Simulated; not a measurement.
# B4COCl6, r2SCAN: a self-consistent calculation at fixed positions

Program: an electronic-structure code (development build), plane waves with its own PAW datasets. The cell is a known structure type with other elements put in, at an estimated volume, with no exact symmetry. It was generated, and needn't be a real material.

## Input

Lengths are in Å, energies in eV and positions fractional. Keys for the starting density, mixing and convergence are left out.

```yaml
crystal:
  lattice:
    - [5.60930034, 3.23992041, 2.73216113]
    - [-5.52387488, 3.3382838, 2.41861636]
    - [0.12789761, -6.60844359, 2.61387957]
  atoms:
    - { symbol: B, position: [0.282181, 0.273872, 0.264472] }
    - { symbol: B, position: [0.316735, 0.302219, 0.075541] }
    - { symbol: B, position: [0.049255, 0.304111, 0.303547] }
    - { symbol: B, position: [0.310119, 0.076441, 0.323313] }
    - { symbol: C, position: [0.50618, 0.499522, 0.503454] }
    - { symbol: O, position: [0.650389, 0.655644, 0.643979] }
    - { symbol: Cl, position: [0.107992, 0.128509, 0.794111] }
    - { symbol: Cl, position: [0.795729, 0.123702, 0.121398] }
    - { symbol: Cl, position: [0.120485, 0.808489, 0.129758] }
    - { symbol: Cl, position: [0.541178, 0.543009, 0.083539] }
    - { symbol: Cl, position: [0.079584, 0.539102, 0.545155] }
    - { symbol: Cl, position: [0.543259, 0.077083, 0.532115] }
kpoints:
  mp_grid: { grid: [3, 3, 3], shift: [0.0, 0.0, 0.5] }
magnetization:
  spin_polarized: false
scf:
  occupations: { method: fermi_dirac }
  lower_state_search: "off"
hamiltonian:
  pseudopotentials: { kind: paw }
  xc: r2scan
basis:
  ecutwfc: 500
```

## Result

- Free energy: -7952.7538 eV per cell, -662.7295 eV per atom (its zero depends on the PAW datasets)
- Energy extrapolated to zero smearing: -7952.7538 eV per cell
- Valence electrons: 64
- k-points at the start of the run: 14
- Spin: not polarised

Electrons near each atom are the smooth valence density's integral over a sphere (radii in Å: B 1.15, C 1.06, O 0.95, Cl 1.28). The spheres may overlap, only waves up to 11 Å⁻¹ are summed, and the values aren't ionic charges.

| Atom | Electrons |
|---|---|
| B 1 | 3.69 |
| B 2 | 3.15 |
| B 3 | 3.22 |
| B 4 | 3.25 |
| C 5 | 4.76 |
| O 6 | 5.97 |
| Cl 7 | 6.28 |
| Cl 8 | 6.40 |
| Cl 9 | 6.37 |
| Cl 10 | 6.24 |
| Cl 11 | 6.29 |
| Cl 12 | 6.25 |

Long-wave Fourier components of the smooth valence density, as its integral over the cell times exp(-iG·r), in electrons:

| h k l | d, Å | Re | Im |
|---|---|---|---|
| 1 0 0 | 6.175 | -2.30 | -4.81 |
| 0 0 1 | 6.125 | -3.09 | -6.30 |
| 0 1 0 | 5.925 | -2.04 | -5.95 |
| 0 1 -1 | 5.717 | 8.69 | 0.03 |
| 1 0 -1 | 5.632 | 8.85 | -0.96 |
| 1 -1 0 | 5.560 | 8.88 | 0.48 |
| 1 -1 1 | 4.233 | 6.34 | 4.00 |
| 1 1 -1 | 4.158 | 7.64 | 4.24 |
| 1 -1 -1 | 4.010 | 8.48 | -3.63 |
| 1 0 1 | 3.670 | 1.23 | -0.76 |
| 1 1 0 | 3.602 | 1.32 | -1.81 |
| 0 1 1 | 3.542 | 0.96 | -2.22 |
| 0 1 -2 | 3.410 | -14.0 | -1.55 |
| 2 -1 0 | 3.358 | -14.1 | 1.57 |

This state isn't known to be the ground state.
